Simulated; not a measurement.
# Ni2Cs2F6, PBE +U: a self-consistent calculation at fixed positions

Program: an electronic-structure code (development build), plane waves with its own PAW datasets. The cell matches entry 1527099 of the Crystallography Open Database, at 0.983 times its volume per atom.

## Input

Lengths are in Å, energies in eV and positions fractional. Keys for the starting density, mixing and convergence are left out.

```yaml
crystal:
  lattice:
    - [6.20025345, 0.0, 0.0]
    - [-3.10012672, 5.3695726, 0.0]
    - [0.0, 0.0, 5.19504879]
  atoms:
    - { symbol: Ni, position: [0.0, 0.0, 0.0], spin: 2.0 }
    - { symbol: Ni, position: [0.0, 0.0, 0.5], spin: 2.0 }
    - { symbol: Cs, position: [0.3333, 0.6667, 0.75] }
    - { symbol: Cs, position: [0.6666, 0.3333, 0.25] }
    - { symbol: F, position: [0.8569, 0.7138, 0.25] }
    - { symbol: F, position: [0.1431, 0.8569, 0.75] }
    - { symbol: F, position: [0.2862, 0.1431, 0.25] }
    - { symbol: F, position: [0.1431, 0.2862, 0.75] }
    - { symbol: F, position: [0.8569, 0.1431, 0.25] }
    - { symbol: F, position: [0.7138, 0.8569, 0.75] }
kpoints:
  mp_grid: { grid: [4, 4, 4], shift: [0.0, 0.0, 0.0] }
magnetization:
  spin_polarized: true
scf:
  occupations: { method: tetrahedron }
hamiltonian:
  pseudopotentials: { kind: paw }
  xc: pbe
  hubbard:
    projectors: all-electron-ortho-atomic
    sites: [{ species: Ni, l: d, u_eff: 6.97 }]
basis:
  ecutwfc: 420
```

## Result

- Free energy: -27861.8457 eV per cell, -2786.1846 eV per atom (its zero depends on the PAW datasets)
- Valence electrons: 96
- k-points at the start of the run: 21
- Spin: collinear
- Total spin moment of the cell: about 4.0 μB

Electrons near each atom are the smooth valence density's integral over a sphere (radii in Å: Ni 1.38, Cs 1.40, F 0.96). The spheres may overlap, only waves up to 11 Å⁻¹ are summed, and the values aren't ionic charges. The spin moments are the program's own, from other spheres that don't overlap.

| Atom | Electrons | Spin moment, μB |
|---|---|---|
| Ni 1 | 17.72 | 1.72 |
| Ni 2 | 17.72 | 1.72 |
| Cs 3 | 7.28 | 0.01 |
| Cs 4 | 7.28 | 0.01 |
| F 5 | 6.83 | 0.06 |
| F 6 | 6.83 | 0.06 |
| F 7 | 6.83 | 0.06 |
| F 8 | 6.83 | 0.06 |
| F 9 | 6.83 | 0.06 |
| F 10 | 6.83 | 0.06 |

Long-wave Fourier components of the smooth valence density, as its integral over the cell times exp(-iG·r), in electrons:

| h k l | d, Å | Re | Im |
|---|---|---|---|
| 1 -1 0 | 5.370 | 39.2 | 0.00 |
| 1 0 0 | 5.370 | 39.2 | 0.00 |
| 0 1 0 | 5.370 | 39.2 | 0.00 |
| 1 0 1 | 3.734 | 14.8 | 0.00 |
| 1 0 -1 | 3.734 | -14.8 | 0.00 |
| 1 -1 1 | 3.734 | -14.8 | 0.00 |
| 1 -1 -1 | 3.734 | 14.8 | 0.00 |
| 0 1 1 | 3.734 | -14.8 | 0.00 |
| 0 1 -1 | 3.734 | 14.8 | 0.00 |
| 2 -1 0 | 3.100 | 24.7 | 0.00 |
| 1 1 0 | 3.100 | 24.7 | 0.00 |
| 1 -2 0 | 3.100 | 24.7 | 0.00 |
| 2 -2 0 | 2.685 | 9.34 | 0.00 |
| 2 0 0 | 2.685 | 9.34 | 0.00 |

This state isn't known to be the ground state.
